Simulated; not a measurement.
# Na6S8Sb2, RPBE: a self-consistent calculation at fixed positions

Program: an electronic-structure code (development build), plane waves with its own PAW datasets. The cell is a known structure type with other elements put in, at an estimated volume, with no exact symmetry. It was generated, and needn't be a real material.

## Input

Lengths are in Å, energies in eV and positions fractional. Keys for the starting density, mixing and convergence are left out.

```yaml
crystal:
  lattice:
    - [7.47047373, -0.11041792, 0.02962083]
    - [-0.11041792, 6.88116355, 0.12048902]
    - [0.03013418, 0.12257893, 7.54201844]
  atoms:
    - { symbol: Na, position: [0.009104, 0.50207, 0.066736] }
    - { symbol: Na, position: [0.498104, 0.047053, 0.952392] }
    - { symbol: Na, position: [0.484299, 0.007964, 0.488511] }
    - { symbol: Na, position: [0.012724, 0.523289, 0.550186] }
    - { symbol: Na, position: [0.036319, 0.051745, 0.500031] }
    - { symbol: Na, position: [0.519254, 0.473488, 0.996526] }
    - { symbol: S, position: [0.186588, 0.179938, 0.188974] }
    - { symbol: S, position: [0.134178, 0.785115, 0.820411] }
    - { symbol: S, position: [0.787514, 0.807497, 0.210474] }
    - { symbol: S, position: [0.852869, 0.228474, 0.800074] }
    - { symbol: S, position: [0.724939, 0.294295, 0.354145] }
    - { symbol: S, position: [0.687325, 0.664422, 0.703777] }
    - { symbol: S, position: [0.288834, 0.650815, 0.311362] }
    - { symbol: S, position: [0.361309, 0.303841, 0.710138] }
    - { symbol: Sb, position: [0.950051, 0.032644, 0.000114] }
    - { symbol: Sb, position: [0.514567, 0.497132, 0.504303] }
kpoints:
  mp_grid: { grid: [3, 3, 3], shift: [0.5, 0.0, 0.5] }
magnetization:
  spin_polarized: false
scf:
  occupations: { method: fermi_dirac, width: 0.1037 }
  lower_state_search: "off"
hamiltonian:
  pseudopotentials: { kind: paw }
  xc: rpbe
basis:
  ecutwfc: 420
```

## Result

- Free energy: -29175.2470 eV per cell, -1823.4529 eV per atom (its zero depends on the PAW datasets)
- Energy extrapolated to zero smearing: -29175.2462 eV per cell
- Valence electrons: 132
- k-points at the start of the run: 14
- Spin: not polarised

Electrons near each atom are the smooth valence density's integral over a sphere (radii in Å: Na 1.40, S 1.32, Sb 1.40). The spheres may overlap, only waves up to 11 Å⁻¹ are summed, and the values aren't ionic charges.

| Atom | Electrons |
|---|---|
| Na 1 | 8.27 |
| Na 2 | 8.18 |
| Na 3 | 8.20 |
| Na 4 | 8.23 |
| Na 5 | 8.21 |
| Na 6 | 8.20 |
| S 7 | 5.28 |
| S 8 | 5.21 |
| S 9 | 5.22 |
| S 10 | 5.51 |
| S 11 | 5.29 |
| S 12 | 5.36 |
| S 13 | 5.23 |
| S 14 | 5.44 |
| Sb 15 | 13.26 |
| Sb 16 | 13.29 |

Long-wave Fourier components of the smooth valence density, as the integral over the cell of the density times exp(-iG·r), in electrons:

| h k l | d, Å | Re | Im |
|---|---|---|---|
| 0 0 1 | 7.538 | -1.52 | 2.49 |
| 1 0 0 | 7.468 | 1.80 | 3.77 |
| 0 1 0 | 6.876 | -3.87 | -9.41 |
| 1 0 1 | 5.329 | 12.3 | 0.51 |
| 1 0 -1 | 5.282 | 14.8 | 7.12 |
| 0 1 1 | 5.168 | 14.0 | -2.76 |
| 1 -1 0 | 5.138 | 11.8 | -1.44 |
| 0 1 -1 | 4.996 | 11.2 | -2.22 |
| 1 1 0 | 4.982 | 12.3 | 1.38 |
| 1 -1 -1 | 4.285 | -4.25 | 3.47 |
| 1 1 1 | 4.216 | -0.88 | 7.89 |
| 1 -1 1 | 4.208 | 6.08 | 3.47 |
| 1 1 -1 | 4.099 | 0.69 | 5.73 |
| 0 0 2 | 3.769 | 37.6 | -1.83 |

This state isn't known to be the ground state.
